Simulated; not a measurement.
# Ru2Si2Eu, PBE +U: a self-consistent calculation at fixed positions

Program: an electronic-structure code (development build), plane waves with its own PAW datasets. The cell is a known structure type with other elements put in, at an estimated volume. It was generated, and needn't be a real material.

## Input

Lengths are in Å, energies in eV and positions fractional. Keys for the starting density, mixing and convergence are left out.

```yaml
crystal:
  lattice:
    - [0.0, 4.29654429, 0.0]
    - [4.29654429, 0.0, 0.0]
    - [2.14827165, 2.14827165, -4.98925411]
  atoms:
    - { symbol: Ru, position: [0.75, 0.25, 0.5] }
    - { symbol: Ru, position: [0.25, 0.75, 0.5] }
    - { symbol: Si, position: [0.371, 0.371, 0.258] }
    - { symbol: Si, position: [0.629, 0.629, 0.742] }
    - { symbol: Eu, position: [0.0, 0.0, 0.0] }
kpoints:
  mp_grid: { grid: [5, 5, 4], shift: [0.0, 0.0, 0.0] }
magnetization:
  spin_polarized: true
scf:
  occupations: { method: fermi_dirac }
hamiltonian:
  pseudopotentials: { kind: paw }
  xc: pbe
  hubbard:
    projectors: atomic
    sites:
      - { species: Eu, l: f, u_eff: 6.16 }
      - { species: Ru, l: d, u_eff: 0.95 }
basis:
  ecutwfc: 420
```

## Result

- Free energy: -21797.2390 eV per cell, -4359.4478 eV per atom (its zero depends on the PAW datasets)
- Energy extrapolated to zero smearing: -21797.1970 eV per cell
- Valence electrons: 57
- k-points at the start of the run: 33
- Spin: collinear
- Total spin moment of the cell: about 7.1 μB

Electrons near each atom are the smooth valence density's integral over a sphere (radii in Å: Ru 1.40, Si 1.40, Eu 1.40). The spheres may overlap, only waves up to 11 Å⁻¹ are summed, and the values aren't ionic charges. The spin moments are the program's own, from other spheres that don't overlap.

| Atom | Electrons | Spin moment, μB |
|---|---|---|
| Ru 1 | 15.26 | -0.02 |
| Ru 2 | 15.26 | -0.02 |
| Si 3 | 3.65 | 0.00 |
| Si 4 | 3.65 | 0.00 |
| Eu 5 | 14.88 | 6.91 |

Long-wave Fourier components of the smooth valence density, as its integral over the cell times exp(-iG·r), in electrons:

| h k l | d, Å | Re | Im |
|---|---|---|---|
| 0 0 1 | 4.989 | -13.3 | 0.00 |
| 0 1 0 | 3.946 | 9.32 | 0.00 |
| 0 1 1 | 3.946 | 9.32 | 0.00 |
| 1 0 0 | 3.946 | 9.32 | 0.00 |
| 1 0 1 | 3.946 | 9.32 | 0.00 |
| 1 1 1 | 3.038 | -7.47 | 0.00 |
| 1 -1 0 | 3.038 | -7.47 | 0.00 |
| 0 1 2 | 2.630 | 9.68 | 0.00 |
| 0 1 -1 | 2.630 | 9.68 | 0.00 |
| 1 0 2 | 2.630 | 9.68 | 0.00 |
| 1 0 -1 | 2.630 | 9.68 | 0.00 |
| 1 1 0 | 2.595 | 25.1 | 0.00 |
| 1 1 2 | 2.595 | 25.1 | 0.00 |
| 1 -1 1 | 2.595 | 25.1 | 0.00 |

This state isn't known to be the ground state.
